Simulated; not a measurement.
# Sc2Ga4, a composed functional: a self-consistent calculation at fixed positions

Program: an electronic-structure code (development build), plane waves with its own PAW datasets. The cell is a known structure type with other elements put in, then strained and with its atoms displaced. It was generated, and needn't be a real material.

## Input

Lengths are in Å, energies in eV and positions fractional. Keys for the starting density, mixing and convergence are left out.

```yaml
crystal:
  lattice:
    - [-0.069298, 3.28263, -0.079348]
    - [4.635191, -1.736896, 0.000534]
    - [-0.815755, 1.817449, -6.480045]
  atoms:
    - { symbol: Sc, position: [0.175977, 0.129042, 0.806439] }
    - { symbol: Sc, position: [0.862085, 0.932968, 0.184103] }
    - { symbol: Ga, position: [0.470974, 0.72776, 0.87188] }
    - { symbol: Ga, position: [0.650744, 0.312032, 0.121875] }
    - { symbol: Ga, position: [0.799964, 0.220705, 0.519355] }
    - { symbol: Ga, position: [0.159359, 0.732937, 0.467479] }
kpoints:
  mp_grid: { grid: [6, 4, 3], shift: [0.0, 0.0, 0.0] }
magnetization:
  spin_polarized: false
scf:
  occupations: { method: fermi_dirac, width: 0.0833 }
  lower_state_search: "off"
hamiltonian:
  pseudopotentials: { kind: paw }
  xc: { exchange: { rpbe: 0.36, b88: 0.64 }, correlation: lyp }
basis:
  ecutwfc: 420
```

## Result

- Free energy: -19444.5191 eV per cell, -3240.7532 eV per atom (its zero depends on the PAW datasets)
- Energy extrapolated to zero smearing: -19444.4649 eV per cell
- Valence electrons: 74
- k-points at the start of the run: 38
- Spin: not polarised

Electrons near each atom are the smooth valence density's integral over a sphere (radii in Å: Sc 1.40, Ga 1.40). The spheres may overlap, only waves up to 11 Å⁻¹ are summed, and the values aren't ionic charges.

| Atom | Electrons |
|---|---|
| Sc 1 | 10.20 |
| Sc 2 | 10.20 |
| Ga 3 | 12.30 |
| Ga 4 | 12.35 |
| Ga 5 | 12.44 |
| Ga 6 | 12.24 |

Long-wave Fourier components of the smooth valence density, as its integral over the cell times exp(-iG·r), in electrons:

| h k l | d, Å | Re | Im |
|---|---|---|---|
| 0 0 1 | 6.441 | 0.59 | -0.43 |
| 0 1 0 | 4.570 | 8.75 | -1.87 |
| 0 1 -1 | 3.938 | 2.63 | -1.11 |
| 0 1 1 | 3.547 | -2.57 | 0.25 |
| 0 0 2 | 3.220 | 8.08 | 0.91 |
| 1 -1 1 | 3.094 | 7.96 | 5.19 |
| 1 -1 0 | 2.976 | -9.49 | 2.61 |
| 1 0 1 | 2.974 | -1.44 | -1.44 |
| 1 0 0 | 2.962 | 0.48 | 5.94 |
| 0 1 -2 | 2.781 | 11.4 | 0.61 |
| 1 -1 2 | 2.633 | -32.0 | 2.16 |
| 0 1 2 | 2.505 | -22.2 | 0.59 |
| 1 0 2 | 2.498 | 21.2 | -0.67 |
| 1 0 -1 | 2.476 | -24.8 | 6.71 |

This state isn't known to be the ground state.
